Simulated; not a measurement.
# As2Au2Ca2, PBE: a self-consistent calculation at fixed positions

Program: an electronic-structure code (development build), plane waves with its own PAW datasets. The cell is a known structure type with other elements put in, at an estimated volume. It was generated, and needn't be a real material.

## Input

Lengths are in Å, energies in eV and positions fractional. Keys for the starting density, mixing and convergence are left out.

```yaml
crystal:
  lattice:
    - [4.348229, 0.0, 0.0]
    - [-2.174114, 3.765679, 0.0]
    - [0.0, 0.0, 8.061381]
  atoms:
    - { symbol: As, position: [0.3333, 0.6667, 0.75] }
    - { symbol: As, position: [0.6666, 0.3333, 0.25] }
    - { symbol: Au, position: [0.3333, 0.6667, 0.25] }
    - { symbol: Au, position: [0.6666, 0.3333, 0.75] }
    - { symbol: Ca, position: [0.0, 0.0, 0.0] }
    - { symbol: Ca, position: [0.0, 0.0, 0.5] }
kpoints:
  mp_grid: { grid: [5, 5, 3], shift: [0.0, 0.0, 0.0] }
magnetization:
  spin_polarized: false
scf:
  occupations: { method: fermi_dirac }
  lower_state_search: "off"
hamiltonian:
  pseudopotentials: { kind: paw }
  xc: pbe
basis:
  ecutwfc: 420
```

## Result

- Free energy: -39649.7848 eV per cell, -6608.2975 eV per atom (its zero depends on the PAW datasets)
- Energy extrapolated to zero smearing: -39649.7773 eV per cell
- Valence electrons: 88
- k-points at the start of the run: 18
- Spin: not polarised

Electrons near each atom are the smooth valence density's integral over a sphere (radii in Å: As 1.40, Au 1.40, Ca 1.40). The spheres may overlap, only waves up to 11 Å⁻¹ are summed, and the values aren't ionic charges.

| Atom | Electrons |
|---|---|
| As 1 | 14.29 |
| As 2 | 14.29 |
| Au 3 | 18.04 |
| Au 4 | 18.04 |
| Ca 5 | 8.43 |
| Ca 6 | 8.43 |

Long-wave Fourier components of the smooth valence density, as its integral over the cell times exp(-iG·r), in electrons:

| h k l | d, Å | Re | Im |
|---|---|---|---|
| 0 0 2 | 4.031 | -38.5 | 0.00 |
| 0 1 0 | 3.766 | -12.1 | 0.00 |
| 1 -1 0 | 3.766 | -12.2 | -0.01 |
| 1 0 0 | 3.766 | -12.2 | -0.01 |
| 0 1 1 | 3.412 | 3.57 | 0.00 |
| 0 1 -1 | 3.412 | -3.57 | 0.00 |
| 1 -1 1 | 3.412 | 3.57 | 0.00 |
| 1 -1 -1 | 3.412 | -3.57 | 0.00 |
| 1 0 1 | 3.412 | -3.57 | 0.00 |
| 1 0 -1 | 3.412 | 3.57 | 0.00 |
| 0 1 2 | 2.752 | 30.5 | 0.00 |
| 0 1 -2 | 2.752 | 30.5 | 0.00 |
| 1 -1 2 | 2.752 | 30.6 | 0.01 |
| 1 -1 -2 | 2.752 | 30.6 | 0.01 |

This state isn't known to be the ground state.
